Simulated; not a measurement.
# F12Ag2Pd2, r2SCAN: a self-consistent calculation at fixed positions

Program: an electronic-structure code (development build), plane waves with its own PAW datasets. The cell is strained, with displaced atoms. It was generated, and needn't be a real material.

## Input

Lengths are in Å, energies in eV and positions fractional. Keys for the starting density, mixing and convergence are left out.

```yaml
crystal:
  lattice:
    - [2.148864, 4.204023, -0.210021]
    - [-4.885713, 0.226629, 0.207856]
    - [-2.545135, -1.403422, 9.198809]
  atoms:
    - { symbol: F, position: [0.321622, 0.933292, 0.148294] }
    - { symbol: F, position: [0.600199, 0.089988, 0.877878] }
    - { symbol: F, position: [0.091859, 0.517075, 0.352365] }
    - { symbol: F, position: [0.961503, 0.513881, 0.635568] }
    - { symbol: Ag, position: [0.475311, 0.49915, 0.50142] }
    - { symbol: F, position: [0.730647, 0.876355, 0.350699] }
    - { symbol: F, position: [0.203556, 0.141625, 0.628618] }
    - { symbol: Ag, position: [0.017876, 0.963924, 0.003597] }
    - { symbol: F, position: [0.431584, 0.214543, 0.365389] }
    - { symbol: F, position: [0.601345, 0.862495, 0.623403] }
    - { symbol: F, position: [0.011665, 0.25556, 0.131042] }
    - { symbol: F, position: [0.026448, 0.74483, 0.868351] }
    - { symbol: F, position: [0.659249, 0.530733, 0.133223] }
    - { symbol: F, position: [0.372587, 0.480786, 0.865321] }
    - { symbol: Pd, position: [0.714807, 0.208853, 0.255873] }
    - { symbol: Pd, position: [0.332861, 0.819705, 0.742796] }
kpoints:
  mp_grid: { grid: [4, 4, 2], shift: [0.5, 0.5, 0.0] }
magnetization:
  spin_polarized: false
scf:
  occupations: { method: fermi_dirac }
  lower_state_search: "off"
hamiltonian:
  pseudopotentials: { kind: paw }
  xc: r2scan
basis:
  ecutwfc: 500
```

## Result

- Free energy: -38878.6291 eV per cell, -2429.9143 eV per atom (its zero depends on the PAW datasets)
- Energy extrapolated to zero smearing: -38878.4986 eV per cell
- Valence electrons: 158
- k-points at the start of the run: 16
- Spin: not polarised

Electrons near each atom are the smooth valence density's integral over a sphere (radii in Å: F 0.96, Ag 1.40, Pd 1.40). The spheres may overlap, only waves up to 11 Å⁻¹ are summed, and the values aren't ionic charges.

| Atom | Electrons |
|---|---|
| F 1 | 6.89 |
| F 2 | 6.69 |
| F 3 | 6.73 |
| F 4 | 6.66 |
| Ag 5 | 18.19 |
| F 6 | 6.98 |
| F 7 | 6.78 |
| Ag 8 | 18.69 |
| F 9 | 6.73 |
| F 10 | 6.74 |
| F 11 | 6.68 |
| F 12 | 6.74 |
| F 13 | 6.85 |
| F 14 | 6.78 |
| Pd 15 | 19.06 |
| Pd 16 | 18.35 |

Long-wave Fourier components of the smooth valence density, as the integral over the cell of the density times exp(-iG·r), in electrons:

| h k l | d, Å | Re | Im |
|---|---|---|---|
| 0 0 1 | 9.037 | -0.79 | -2.15 |
| 0 0 2 | 4.518 | -7.02 | -1.51 |
| 0 1 0 | 4.363 | 8.50 | 1.44 |
| 0 1 1 | 4.283 | -3.35 | 5.64 |
| 1 0 0 | 4.219 | -11.2 | -5.70 |
| 1 0 -1 | 4.144 | 0.59 | 3.50 |
| 1 -1 -1 | 4.032 | 0.00 | -10.0 |
| 1 -1 0 | 3.788 | -2.20 | -1.63 |
| 0 1 -1 | 3.650 | 52.5 | 1.12 |
| 1 -1 -2 | 3.585 | 52.9 | -0.89 |
| 1 0 1 | 3.567 | 50.2 | -2.96 |
| 0 1 2 | 3.514 | -8.77 | -0.34 |
| 1 0 -2 | 3.434 | 9.43 | 3.41 |
| 1 -1 1 | 3.125 | -1.69 | -11.5 |

This state isn't known to be the ground state.
